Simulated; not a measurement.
# Ga3La3Mg3, r2SCAN: a self-consistent calculation at fixed positions

Program: an electronic-structure code (development build), plane waves with its own PAW datasets. The cell is a crystal's, with a point defect. It was generated, and needn't be a real material.

## Input

Lengths are in Å, energies in eV and positions fractional. Keys for the starting density, mixing and convergence are left out.

```yaml
crystal:
  lattice:
    - [7.611575, -0.004164, -0.005156]
    - [-3.809394, 6.597195, 0.004814]
    - [-0.003117, 0.001561, 4.601094]
  atoms:
    - { symbol: Ga, position: [0.327518, 0.654974, 0.491199] }
    - { symbol: La, position: [0.662914, 0.358138, 0.5032] }
    - { symbol: Ga, position: [0.040938, 0.027557, 0.991348] }
    - { symbol: Mg, position: [0.246527, 0.017807, 0.482336] }
    - { symbol: Mg, position: [0.728711, 0.757289, 0.540256] }
    - { symbol: Mg, position: [0.996138, 0.27816, 0.479046] }
    - { symbol: La, position: [0.590094, 0.990511, 0.006654] }
    - { symbol: La, position: [0.404349, 0.418977, 0.988501] }
    - { symbol: Ga, position: [0.99764, 0.570402, 0.971807] }
kpoints:
  mp_grid: { grid: [3, 3, 4], shift: [0.5, 0.0, 0.0] }
magnetization:
  spin_polarized: false
scf:
  occupations: { method: fermi_dirac }
  lower_state_search: "off"
hamiltonian:
  pseudopotentials: { kind: paw }
  xc: r2scan
basis:
  ecutwfc: 500
```

## Result

- Free energy: -35944.0204 eV per cell, -3993.7800 eV per atom (its zero depends on the PAW datasets)
- Energy extrapolated to zero smearing: -35943.9178 eV per cell
- Valence electrons: 102
- k-points at the start of the run: 19
- Spin: not polarised

Electrons near each atom are the smooth valence density's integral over a sphere (radii in Å: Ga 1.40, La 1.40, Mg 1.40). The spheres may overlap, only waves up to 11 Å⁻¹ are summed, and the values aren't ionic charges.

| Atom | Electrons |
|---|---|
| Ga 1 | 12.00 |
| La 2 | 8.48 |
| Ga 3 | 11.94 |
| Mg 4 | 8.94 |
| Mg 5 | 8.97 |
| Mg 6 | 8.97 |
| La 7 | 8.22 |
| La 8 | 8.35 |
| Ga 9 | 11.74 |

Long-wave Fourier components of the smooth valence density, as the integral over the cell of the density times exp(-iG·r), in electrons:

| h k l | d, Å | Re | Im |
|---|---|---|---|
| 1 -1 0 | 6.596 | 2.63 | 3.48 |
| 0 1 0 | 6.595 | -2.26 | 1.52 |
| 1 0 0 | 6.590 | 6.92 | -6.12 |
| 0 0 1 | 4.601 | -7.14 | 2.35 |
| 1 -2 0 | 3.809 | 19.0 | -2.69 |
| 2 -1 0 | 3.806 | 2.08 | -1.88 |
| 1 1 0 | 3.805 | 3.58 | -8.17 |
| 1 -1 -1 | 3.776 | 0.61 | -8.44 |
| 0 1 1 | 3.775 | 1.23 | -5.01 |
| 1 0 -1 | 3.774 | 14.4 | 0.66 |
| 0 1 -1 | 3.772 | 7.17 | -0.95 |
| 1 0 1 | 3.771 | 8.57 | 2.84 |
| 1 -1 1 | 3.771 | 3.30 | -4.87 |
| 2 -2 0 | 3.298 | 5.32 | -4.82 |

This state isn't known to be the ground state.
